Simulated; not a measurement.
# Sc10Sn6, a composed functional: a self-consistent calculation at fixed positions

Program: an electronic-structure code (development build), plane waves with its own PAW datasets. The cell is a known structure type with other elements put in, at an estimated volume, with no exact symmetry. It was generated, and needn't be a real material.

## Input

Lengths are in Å, energies in eV and positions fractional. Keys for the starting density, mixing and convergence are left out.

```yaml
crystal:
  lattice:
    - [8.28590297, 0.10746036, 0.02180764]
    - [-4.04988806, 6.92390147, 0.04178613]
    - [0.0158146, 0.04412088, 6.01264196]
  atoms:
    - { symbol: Sc, position: [0.20277, 0.981009, 0.2593] }
    - { symbol: Sc, position: [0.212099, 0.239776, 0.768416] }
    - { symbol: Sc, position: [0.971034, 0.24031, 0.253549] }
    - { symbol: Sc, position: [0.815453, 0.039925, 0.787418] }
    - { symbol: Sc, position: [0.775771, 0.741624, 0.285462] }
    - { symbol: Sc, position: [0.044182, 0.797039, 0.766877] }
    - { symbol: Sc, position: [0.324485, 0.675692, 0.974118] }
    - { symbol: Sc, position: [0.636947, 0.348743, 0.522934] }
    - { symbol: Sc, position: [0.655096, 0.318546, 0.944128] }
    - { symbol: Sc, position: [0.305152, 0.661338, 0.521592] }
    - { symbol: Sn, position: [0.632532, 0.018689, 0.243298] }
    - { symbol: Sn, position: [0.554091, 0.567327, 0.699499] }
    - { symbol: Sn, position: [0.00709, 0.596756, 0.254361] }
    - { symbol: Sn, position: [0.444104, 0.040451, 0.723283] }
    - { symbol: Sn, position: [0.341025, 0.372082, 0.26834] }
    - { symbol: Sn, position: [0.015954, 0.399276, 0.658493] }
kpoints:
  mp_grid: { grid: [3, 3, 3], shift: [0.0, 0.5, 0.5] }
magnetization:
  spin_polarized: false
scf:
  occupations: { method: fermi_dirac }
  lower_state_search: "off"
hamiltonian:
  pseudopotentials: { kind: paw }
  xc: { exchange: r2scan, correlation: pbesol }
basis:
  ecutwfc: 500
```

## Result

- Free energy: -57729.6808 eV per cell, -3608.1051 eV per atom (its zero depends on the PAW datasets)
- Energy extrapolated to zero smearing: -57729.5345 eV per cell
- Valence electrons: 194
- k-points at the start of the run: 14
- Spin: not polarised

Electrons near each atom are the smooth valence density's integral over a sphere (radii in Å: Sc 1.40, Sn 1.40). The spheres may overlap, only waves up to 11 Å⁻¹ are summed, and the values aren't ionic charges.

| Atom | Electrons |
|---|---|
| Sc 1 | 9.50 |
| Sc 2 | 9.65 |
| Sc 3 | 9.80 |
| Sc 4 | 9.51 |
| Sc 5 | 9.45 |
| Sc 6 | 9.41 |
| Sc 7 | 9.56 |
| Sc 8 | 9.99 |
| Sc 9 | 9.74 |
| Sc 10 | 9.92 |
| Sn 11 | 12.55 |
| Sn 12 | 12.69 |
| Sn 13 | 12.71 |
| Sn 14 | 12.73 |
| Sn 15 | 12.55 |
| Sn 16 | 12.84 |

Long-wave Fourier components of the smooth valence density, as the integral over the cell of the density times exp(-iG·r), in electrons:

| h k l | d, Å | Re | Im |
|---|---|---|---|
| 1 0 0 | 7.206 | -3.77 | -6.85 |
| 1 -1 0 | 7.042 | -12.6 | 3.56 |
| 0 1 0 | 6.975 | -12.5 | -10.3 |
| 0 0 1 | 6.012 | -12.7 | 4.59 |
| 1 0 1 | 4.644 | 3.60 | -9.39 |
| 1 0 -1 | 4.590 | -2.67 | 12.0 |
| 0 1 1 | 4.588 | 17.4 | -0.66 |
| 1 -1 -1 | 4.580 | -2.71 | 0.96 |
| 1 -1 1 | 4.565 | 0.18 | -0.19 |
| 0 1 -1 | 4.521 | 6.11 | 2.31 |
| 2 -1 0 | 4.142 | -5.02 | 2.28 |
| 1 1 0 | 4.101 | 2.28 | 11.5 |
| 1 -2 0 | 4.010 | -14.0 | -0.08 |
| 2 0 0 | 3.603 | 3.56 | -7.98 |

This state isn't known to be the ground state.
